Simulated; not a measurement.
# Cr4O6, PBE: a self-consistent calculation at fixed positions

Program: an electronic-structure code (development build), plane waves with its own PAW datasets. The cell is strained, with displaced atoms. It was generated, and needn't be a real material.

## Input

Lengths are in Å, energies in eV and positions fractional. Keys for the starting density, mixing and convergence are left out.

```yaml
crystal:
  lattice:
    - [5.38982355, 0.01571209, -0.01075631]
    - [3.1043424, 4.34572407, -0.003448]
    - [3.08795834, 1.59230101, 4.09133009]
  atoms:
    - { symbol: Cr, position: [0.09584831, 0.10292496, 0.09410465] }
    - { symbol: Cr, position: [0.39612836, 0.39863221, 0.40372236] }
    - { symbol: Cr, position: [0.89117876, 0.91302171, 0.88985901] }
    - { symbol: Cr, position: [0.59022438, 0.60781432, 0.60686525] }
    - { symbol: O, position: [0.70153595, 0.79517263, 0.25027873] }
    - { symbol: O, position: [0.25085201, 0.68718643, 0.80619959] }
    - { symbol: O, position: [0.78681651, 0.25622413, 0.70836344] }
    - { symbol: O, position: [0.29857684, 0.21224413, 0.74543651] }
    - { symbol: O, position: [0.7438835, 0.295372, 0.21459038] }
    - { symbol: O, position: [0.20207118, 0.75331325, 0.30377491] }
kpoints:
  mp_grid: { grid: [5, 5, 5], shift: [0.0, 0.0, 0.0] }
magnetization:
  spin_polarized: false
scf:
  occupations: { method: fermi_dirac }
  lower_state_search: "off"
hamiltonian:
  pseudopotentials: { kind: paw }
  xc: pbe
basis:
  ecutwfc: 420
```

## Result

- Free energy: -16888.4761 eV per cell, -1688.8476 eV per atom (its zero depends on the PAW datasets)
- Energy extrapolated to zero smearing: -16888.3664 eV per cell
- Valence electrons: 92
- k-points at the start of the run: 63
- Spin: not polarised

Electrons near each atom are the smooth valence density's integral over a sphere (radii in Å: Cr 1.40, O 0.95). The spheres may overlap, only waves up to 11 Å⁻¹ are summed, and the values aren't ionic charges.

| Atom | Electrons |
|---|---|
| Cr 1 | 18.76 |
| Cr 2 | 19.19 |
| Cr 3 | 18.63 |
| Cr 4 | 19.03 |
| O 5 | 6.42 |
| O 6 | 6.53 |
| O 7 | 6.72 |
| O 8 | 6.63 |
| O 9 | 6.58 |
| O 10 | 6.55 |

Long-wave Fourier components of the smooth valence density, as its integral over the cell times exp(-iG·r), in electrons:

| h k l | d, Å | Re | Im |
|---|---|---|---|
| 1 1 1 | 4.548 | -0.35 | -0.35 |
| 0 0 1 | 4.096 | -0.32 | 1.37 |
| 1 0 0 | 4.084 | -1.02 | 0.04 |
| 0 1 0 | 4.044 | -0.09 | -0.78 |
| 1 1 0 | 3.643 | 22.1 | 1.02 |
| 1 0 1 | 3.614 | 21.5 | 0.29 |
| 0 1 1 | 3.600 | 21.5 | -0.94 |
| 2 1 1 | 2.678 | -35.5 | -1.34 |
| 1 1 2 | 2.668 | -35.6 | 0.43 |
| 1 2 1 | 2.650 | -35.2 | -0.14 |
| 1 0 -1 | 2.480 | 24.8 | 1.08 |
| 0 1 -1 | 2.467 | 24.3 | -0.45 |
| 1 -1 0 | 2.448 | 24.6 | 2.45 |
| 2 2 1 | 2.308 | -0.11 | -0.54 |

This state isn't known to be the ground state.
